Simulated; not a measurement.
# F4Ge, r2SCAN: a self-consistent calculation at fixed positions

Program: an electronic-structure code (development build), plane waves with its own PAW datasets. The cell is a slab in vacuum. It was generated, and needn't be a real material.

## Input

Lengths are in Å, energies in eV and positions fractional. Keys for the starting density, mixing and convergence are left out.

```yaml
crystal:
  lattice:
    - [4.6581, 0.0, 0.0]
    - [-1.537096, -4.488651, 0.0]
    - [0.0, 0.0, 19.4789741]
  atoms:
    - { symbol: F, position: [0.074806, 0.059201, 0.50159374] }
    - { symbol: F, position: [0.549897, 0.918909, 0.43636795] }
    - { symbol: F, position: [0.903948, 0.547752, 0.43718486] }
    - { symbol: F, position: [0.551445, 0.562479, 0.56363205] }
    - { symbol: Ge, position: [0.905303, 0.902132, 0.43925199] }
kpoints:
  mp_grid: { grid: [4, 4, 1], shift: [0.0, 0.5, 0.0] }
magnetization:
  spin_polarized: false
scf:
  occupations: { method: gaussian, width: 0.0279 }
  lower_state_search: "off"
hamiltonian:
  pseudopotentials: { kind: paw }
  xc: r2scan
efield:
  axis: 3
  dipole_correction: true
  amplitude: 0.077
basis:
  ecutwfc: 500
```

## Result

- Free energy: -7535.8556 eV per cell, -1507.1711 eV per atom (its zero depends on the PAW datasets)
- Energy extrapolated to zero smearing: -7535.8507 eV per cell
- Valence electrons: 42
- k-points at the start of the run: 8
- Spin: not polarised

Electrons near each atom are the smooth valence density's integral over a sphere (radii in Å: F 0.96, Ge 1.40). The spheres may overlap, only waves up to 11 Å⁻¹ are summed, and the values aren't ionic charges.

| Atom | Electrons |
|---|---|
| F 1 | 6.92 |
| F 2 | 6.77 |
| F 3 | 6.77 |
| F 4 | 6.42 |
| Ge 5 | 15.88 |

Long-wave Fourier components of the smooth valence density, as its integral over the cell times exp(-iG·r), in electrons:

| h k l | d, Å | Re | Im |
|---|---|---|---|
| 0 0 1 | 19.479 | -39.0 | -7.58 |
| 0 0 2 | 9.739 | 30.8 | 13.6 |
| 0 0 3 | 6.493 | -19.1 | -17.1 |
| 0 0 4 | 4.870 | 6.38 | 17.6 |
| 0 1 0 | 4.489 | 8.53 | 11.5 |
| 1 0 0 | 4.407 | 7.91 | 10.9 |
| 0 1 1 | 4.374 | -4.92 | -15.8 |
| 0 1 -1 | 4.374 | -11.7 | -4.98 |
| 1 0 1 | 4.298 | -4.07 | -15.1 |
| 1 0 -1 | 4.298 | -11.4 | -4.45 |
| 0 1 2 | 4.077 | 1.55 | 17.0 |
| 0 1 -2 | 4.077 | 13.8 | -2.47 |
| 1 0 2 | 4.015 | 0.60 | 16.3 |
| 1 0 -2 | 4.015 | 13.9 | -2.92 |

This state isn't known to be the ground state.
